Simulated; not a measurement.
# O2Hg2Sn2Se8, a composed functional: a self-consistent calculation at fixed positions

Program: an electronic-structure code (development build), plane waves with its own PAW datasets. The cell is a known structure type with other elements put in, at an estimated volume. It was generated, and needn't be a real material.

## Input

Lengths are in Å, energies in eV and positions fractional. Keys for the starting density, mixing and convergence are left out.

```yaml
crystal:
  lattice:
    - [-10.730161, 0.0, 0.0]
    - [0.0, -5.259257, 3.186491]
    - [0.0, 5.259257, 3.186491]
  atoms:
    - { symbol: O, position: [0.0, 0.99968, 0.99968] }
    - { symbol: O, position: [0.5, 0.99968, 0.99968] }
    - { symbol: Hg, position: [0.75, 0.60214, 0.26426] }
    - { symbol: Hg, position: [0.25, 0.26426, 0.60214] }
    - { symbol: Sn, position: [0.75, 0.26324, 0.69656] }
    - { symbol: Sn, position: [0.25, 0.69656, 0.26324] }
    - { symbol: Se, position: [0.41699, 0.92513, 0.46627] }
    - { symbol: Se, position: [0.58301, 0.46627, 0.92513] }
    - { symbol: Se, position: [0.08301, 0.92513, 0.46627] }
    - { symbol: Se, position: [0.91699, 0.46627, 0.92513] }
    - { symbol: Se, position: [0.75, 0.89248, 0.69392] }
    - { symbol: Se, position: [0.25, 0.69392, 0.89248] }
    - { symbol: Se, position: [0.75, 0.18434, 0.30746] }
    - { symbol: Se, position: [0.25, 0.30746, 0.18434] }
kpoints:
  mp_grid: { grid: [2, 4, 4], shift: [0.0, 0.5, 0.5] }
magnetization:
  spin_polarized: false
scf:
  occupations: { method: fermi_dirac, width: 0.0152 }
  lower_state_search: "off"
hamiltonian:
  pseudopotentials: { kind: paw }
  xc:
    exchange: { pbe: { weight: 1.0, kappa: 0.983, mu: 0.1155 } }
    correlation: lda
basis:
  ecutwfc: 420
```

## Result

- Free energy: -84183.8672 eV per cell, -6013.1334 eV per atom (its zero depends on the PAW datasets)
- Energy extrapolated to zero smearing: -84183.8617 eV per cell
- Valence electrons: 208
- k-points at the start of the run: 12
- Spin: not polarised

Electrons near each atom are the smooth valence density's integral over a sphere (radii in Å: O 0.95, Hg 1.40, Sn 1.40, Se 1.40). The spheres may overlap, only waves up to 11 Å⁻¹ are summed, and the values aren't ionic charges.

| Atom | Electrons |
|---|---|
| O 1 | 5.17 |
| O 2 | 5.17 |
| Hg 3 | 18.77 |
| Hg 4 | 18.77 |
| Sn 5 | 13.16 |
| Sn 6 | 13.16 |
| Se 7 | 15.10 |
| Se 8 | 15.10 |
| Se 9 | 15.10 |
| Se 10 | 15.10 |
| Se 11 | 15.16 |
| Se 12 | 15.16 |
| Se 13 | 15.16 |
| Se 14 | 15.16 |

Long-wave Fourier components of the smooth valence density, as its integral over the cell times exp(-iG·r), in electrons:

| h k l | d, Å | Re | Im |
|---|---|---|---|
| 0 0 1 | 5.451 | -4.34 | -4.63 |
| 0 1 0 | 5.451 | -4.34 | -4.63 |
| 2 0 0 | 5.365 | -73.1 | 0.00 |
| 0 1 -1 | 5.259 | -52.1 | 0.00 |
| 1 0 1 | 4.860 | -7.99 | 8.73 |
| 1 0 -1 | 4.860 | 7.99 | 8.73 |
| 1 1 0 | 4.860 | 7.99 | -8.73 |
| 1 -1 0 | 4.860 | -7.99 | -8.73 |
| 1 1 -1 | 4.723 | 18.6 | 0.00 |
| 1 -1 1 | 4.723 | -18.6 | 0.00 |
| 2 0 1 | 3.824 | 20.1 | 13.0 |
| 2 0 -1 | 3.824 | 20.1 | -13.0 |
| 2 1 0 | 3.824 | 20.1 | 13.0 |
| 2 -1 0 | 3.824 | 20.1 | -13.0 |

This state isn't known to be the ground state.
